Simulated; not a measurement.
# Sm2NO3Be, PBE: a self-consistent calculation at fixed positions

Program: an electronic-structure code (development build), plane waves with its own PAW datasets. The cell is a known structure type with other elements put in, at an estimated volume. It was generated, and needn't be a real material.

## Input

Lengths are in Å, energies in eV and positions fractional. Keys for the starting density, mixing and convergence are left out.

```yaml
crystal:
  lattice:
    - [0.0, 3.654871, 0.0]
    - [3.654871, 0.0, 0.0]
    - [1.827436, 1.827436, -6.180951]
  atoms:
    - { symbol: Sm, position: [0.6517, 0.6517, 0.6966] }
    - { symbol: "N", position: [0.17, 0.17, 0.66] }
    - { symbol: O, position: [0.5086, 0.0086, 0.9828] }
    - { symbol: O, position: [0.0086, 0.5086, 0.9828] }
    - { symbol: Be, position: [0.0, 0.0, 0.0] }
    - { symbol: O, position: [0.8335, 0.8335, 0.333] }
    - { symbol: Sm, position: [0.3649, 0.3649, 0.2702] }
kpoints:
  mp_grid: { grid: [5, 5, 3], shift: [0.0, 0.0, 0.5] }
magnetization:
  spin_polarized: false
scf:
  occupations: { method: fermi_dirac, width: 0.0466 }
  lower_state_search: "off"
hamiltonian:
  pseudopotentials: { kind: paw }
  xc: pbe
basis:
  ecutwfc: 420
```

## Result

- Free energy: -18667.2541 eV per cell, -2666.7506 eV per atom (its zero depends on the PAW datasets)
- Energy extrapolated to zero smearing: -18667.0644 eV per cell
- Valence electrons: 57
- k-points at the start of the run: 24
- Spin: not polarised

Electrons near each atom are the smooth valence density's integral over a sphere (radii in Å: Sm 1.40, N 1.02, O 0.95, Be 1.31). The spheres may overlap, only waves up to 11 Å⁻¹ are summed, and the values aren't ionic charges.

| Atom | Electrons |
|---|---|
| Sm 1 | 13.70 |
| N 2 | 4.68 |
| O 3 | 5.69 |
| O 4 | 5.69 |
| Be 5 | 2.85 |
| O 6 | 5.64 |
| Sm 7 | 13.66 |

Long-wave Fourier components of the smooth valence density, as its integral over the cell times exp(-iG·r), in electrons:

| h k l | d, Å | Re | Im |
|---|---|---|---|
| 0 0 1 | 6.181 | 1.30 | -0.35 |
| 0 1 1 | 3.505 | -7.26 | -1.48 |
| 1 0 1 | 3.505 | -7.26 | -1.48 |
| 0 1 0 | 3.505 | -7.26 | 1.48 |
| 1 0 0 | 3.505 | -7.26 | 1.48 |
| 0 0 2 | 3.091 | -9.76 | -0.61 |
| 0 1 2 | 2.734 | 7.01 | 1.99 |
| 0 1 -1 | 2.734 | 7.01 | -1.99 |
| 1 0 2 | 2.734 | 7.01 | 1.99 |
| 1 0 -1 | 2.734 | 7.01 | -1.99 |
| 1 -1 0 | 2.584 | 13.9 | 0.00 |
| 1 1 1 | 2.584 | 13.9 | 0.00 |
| 1 1 0 | 2.384 | -13.6 | 2.13 |
| 1 1 2 | 2.384 | -13.6 | -2.13 |

This state isn't known to be the ground state.
